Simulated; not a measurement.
# In2NbSe4, r2SCAN: a self-consistent calculation at fixed positions

Program: an electronic-structure code (development build), plane waves with its own PAW datasets. The cell is a known structure type with other elements put in, then strained and with its atoms displaced. It was generated, and needn't be a real material.

## Input

Lengths are in Å, energies in eV and positions fractional. Keys for the starting density, mixing and convergence are left out.

```yaml
crystal:
  lattice:
    - [0.017615, 5.598013, 0.016369]
    - [5.693272, 0.017615, -0.051931]
    - [2.907357, 2.791451, -6.130758]
  atoms:
    - { symbol: In, position: [0.479114, 0.500818, 0.000236] }
    - { symbol: In, position: [0.750013, 0.280241, 0.494115] }
    - { symbol: Nb, position: [0.952512, 0.975821, 0.012816] }
    - { symbol: Se, position: [0.332393, 0.353349, 0.751378] }
    - { symbol: Se, position: [0.629652, 0.098629, 0.248905] }
    - { symbol: Se, position: [0.871836, 0.859484, 0.752772] }
    - { symbol: Se, position: [0.134171, 0.638982, 0.263889] }
kpoints:
  mp_grid: { grid: [4, 4, 3], shift: [0.0, 0.0, 0.5] }
magnetization:
  spin_polarized: false
scf:
  occupations: { method: fermi_dirac, width: 0.0757 }
  lower_state_search: "off"
hamiltonian:
  pseudopotentials: { kind: paw }
  xc: r2scan
basis:
  ecutwfc: 500
```

## Result

- Free energy: -37702.3599 eV per cell, -5386.0514 eV per atom (its zero depends on the PAW datasets)
- Energy extrapolated to zero smearing: -37702.3239 eV per cell
- Valence electrons: 103
- k-points at the start of the run: 26
- Spin: not polarised

Electrons near each atom are the smooth valence density's integral over a sphere (radii in Å: In 1.40, Nb 1.40, Se 1.40). The spheres may overlap, only waves up to 11 Å⁻¹ are summed, and the values aren't ionic charges.

| Atom | Electrons |
|---|---|
| In 1 | 11.55 |
| In 2 | 11.57 |
| Nb 3 | 11.49 |
| Se 4 | 15.13 |
| Se 5 | 15.26 |
| Se 6 | 15.21 |
| Se 7 | 15.18 |

Long-wave Fourier components of the smooth valence density, as its integral over the cell times exp(-iG·r), in electrons:

| h k l | d, Å | Re | Im |
|---|---|---|---|
| 0 0 1 | 6.112 | 9.99 | -1.22 |
| 0 1 1 | 5.196 | 5.06 | 8.17 |
| 0 1 0 | 5.126 | 0.44 | -6.36 |
| 1 0 0 | 5.101 | 1.78 | 9.60 |
| 1 0 1 | 5.079 | 1.01 | -5.38 |
| 1 1 1 | 4.004 | 8.65 | -1.60 |
| 1 -1 0 | 3.979 | 8.70 | 3.55 |
| 1 1 2 | 3.362 | 27.1 | -43.0 |
| 1 -1 -1 | 3.360 | 23.7 | -42.3 |
| 0 1 2 | 3.341 | -5.89 | -11.1 |
| 1 1 0 | 3.337 | 17.1 | 48.2 |
| 1 -1 1 | 3.310 | 26.0 | 49.5 |
| 1 0 -1 | 3.303 | -3.61 | -7.99 |
| 0 1 -1 | 3.286 | -0.61 | 10.4 |

This state isn't known to be the ground state.
